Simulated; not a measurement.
# B3Ni9Li3, PBE: a self-consistent calculation at fixed positions

Program: an electronic-structure code (development build), plane waves with its own PAW datasets. The cell is a known structure type with other elements put in, at an estimated volume. It was generated, and needn't be a real material.

## Input

Lengths are in Å, energies in eV and positions fractional. Keys for the starting density, mixing and convergence are left out.

```yaml
crystal:
  lattice:
    - [4.261853, 7.381746, 0.0]
    - [-4.261853, 7.381746, 0.0]
    - [0.0, 0.0, 2.554528]
  atoms:
    - { symbol: B, position: [0.0, 0.0, 0.5] }
    - { symbol: B, position: [0.3333, 0.3334, 0.0] }
    - { symbol: B, position: [0.6667, 0.6666, 0.0] }
    - { symbol: Ni, position: [0.5169, 0.3212, 0.5] }
    - { symbol: Ni, position: [0.3212, 0.1619, 0.5] }
    - { symbol: Ni, position: [0.1619, 0.5169, 0.5] }
    - { symbol: Ni, position: [0.8381, 0.6788, 0.5] }
    - { symbol: Ni, position: [0.4831, 0.8381, 0.5] }
    - { symbol: Ni, position: [0.6788, 0.4831, 0.5] }
    - { symbol: Li, position: [0.3314, 0.6686, 0.0] }
    - { symbol: Li, position: [0.6686, 0.0, 0.0] }
    - { symbol: Li, position: [0.0, 0.3314, 0.0] }
    - { symbol: Ni, position: [0.8221, 0.1779, 0.0] }
    - { symbol: Ni, position: [0.1779, 0.0, 0.0] }
    - { symbol: Ni, position: [0.0, 0.8221, 0.0] }
kpoints:
  mp_grid: { grid: [3, 3, 7], shift: [0.0, 0.0, 0.5] }
magnetization:
  spin_polarized: false
scf:
  occupations: { method: fermi_dirac }
  lower_state_search: "off"
hamiltonian:
  pseudopotentials: { kind: paw }
  xc: pbe
basis:
  ecutwfc: 420
```

## Result

- Free energy: -53642.6196 eV per cell, -3576.1746 eV per atom (its zero depends on the PAW datasets)
- Energy extrapolated to zero smearing: -53642.4958 eV per cell
- Valence electrons: 180
- k-points at the start of the run: 16
- Spin: not polarised

Electrons near each atom are the smooth valence density's integral over a sphere (radii in Å: B 1.15, Ni 1.38, Li 1.40). The spheres may overlap, only waves up to 11 Å⁻¹ are summed, and the values aren't ionic charges.

| Atom | Electrons |
|---|---|
| B 1 | 3.34 |
| B 2 | 3.34 |
| B 3 | 3.34 |
| Ni 4 | 18.05 |
| Ni 5 | 18.05 |
| Ni 6 | 18.05 |
| Ni 7 | 18.05 |
| Ni 8 | 18.05 |
| Ni 9 | 18.05 |
| Li 10 | 2.88 |
| Li 11 | 2.88 |
| Li 12 | 2.88 |
| Ni 13 | 18.08 |
| Ni 14 | 18.08 |
| Ni 15 | 18.08 |

Long-wave Fourier components of the smooth valence density, as its integral over the cell times exp(-iG·r), in electrons:

| h k l | d, Å | Re | Im |
|---|---|---|---|
| 1 1 0 | 7.382 | 1.30 | 0.00 |
| 1 0 0 | 7.382 | 1.30 | 0.00 |
| 0 1 0 | 7.382 | 1.30 | 0.00 |
| 2 1 0 | 4.262 | 14.9 | 40.7 |
| 1 2 0 | 4.262 | 14.9 | -40.7 |
| 1 -1 0 | 4.262 | 14.9 | -40.7 |
| 2 2 0 | 3.691 | -6.39 | 0.00 |
| 2 0 0 | 3.691 | -6.39 | 0.00 |
| 0 2 0 | 3.691 | -6.39 | 0.00 |
| 3 1 0 | 2.790 | 4.77 | 1.25 |
| 3 2 0 | 2.790 | 4.77 | 1.25 |
| 2 3 0 | 2.790 | 4.77 | -1.25 |
| 2 -1 0 | 2.790 | 4.77 | -1.25 |
| 1 3 0 | 2.790 | 4.77 | -1.25 |

This state isn't known to be the ground state.
